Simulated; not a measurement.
# Pr2Ag2, PBE: a self-consistent calculation at fixed positions

Program: an electronic-structure code (development build), plane waves with its own PAW datasets. The cell matches entry 1509512 of the Crystallography Open Database, at 1.024 times its volume per atom.

## Input

Lengths are in Å, energies in eV and positions fractional. Keys for the starting density, mixing and convergence are left out.

```yaml
crystal:
  lattice:
    - [3.76430851, 0.0, 0.0]
    - [0.0, 7.52861701, 0.0]
    - [0.0, 0.0, 3.76430851]
  atoms:
    - { symbol: Pr, position: [0.5, 0.25, 0.5], spin: 2.0 }
    - { symbol: Pr, position: [0.5, 0.75, 0.5], spin: -2.0 }
    - { symbol: Ag, position: [0.0, 0.0, 0.0], spin: 0.0 }
    - { symbol: Ag, position: [0.0, 0.5, 0.0], spin: 0.0 }
kpoints:
  mp_grid: { grid: [5, 3, 5], shift: [0.0, 0.5, 0.0] }
magnetization:
  spin_polarized: true
scf:
  occupations: { method: cold, width: 0.0741 }
hamiltonian:
  pseudopotentials: { kind: paw }
  xc: pbe
basis:
  ecutwfc: 420
```

## Result

- Free energy: -29051.0184 eV per cell, -7262.7546 eV per atom (its zero depends on the PAW datasets)
- Energy extrapolated to zero smearing: -29051.0275 eV per cell
- Valence electrons: 64
- k-points at the start of the run: 38 (the crystal's symmetry wasn't imposed)
- Spin: collinear
- Total spin moment of the cell: about 0.0 μB

Electrons near each atom are the smooth valence density's integral over a sphere (radii in Å: Pr 1.40, Ag 1.40). The spheres may overlap, only waves up to 11 Å⁻¹ are summed, and the values aren't ionic charges. The spin moments are the program's own, from other spheres that don't overlap.

| Atom | Electrons | Spin moment, μB |
|---|---|---|
| Pr 1 | 10.43 | 2.33 |
| Pr 2 | 10.42 | -2.33 |
| Ag 3 | 18.09 | 0.00 |
| Ag 4 | 18.09 | 0.00 |

Long-wave Fourier components of the smooth valence density, as its integral over the cell times exp(-iG·r), in electrons:

| h k l | d, Å | Re | Im |
|---|---|---|---|
| 0 0 1 | 3.764 | 14.4 | 0.00 |
| 1 0 0 | 3.764 | 14.4 | 0.00 |
| 0 2 0 | 3.764 | 14.4 | 0.00 |
| 1 0 1 | 2.662 | 32.3 | 0.00 |
| 1 0 -1 | 2.662 | 32.3 | 0.00 |
| 0 2 1 | 2.662 | 32.3 | 0.00 |
| 0 2 -1 | 2.662 | 32.3 | 0.00 |
| 1 2 0 | 2.662 | 32.3 | 0.00 |
| 1 -2 0 | 2.662 | 32.3 | 0.00 |
| 1 2 1 | 2.173 | 12.0 | 0.00 |
| 1 2 -1 | 2.173 | 12.0 | 0.00 |
| 1 -2 1 | 2.173 | 12.0 | 0.00 |
| 1 -2 -1 | 2.173 | 11.9 | 0.00 |
| 0 0 2 | 1.882 | 19.3 | 0.00 |

This state isn't known to be the ground state. An open f shell has many self-consistent states, and a run often ends in a higher one.
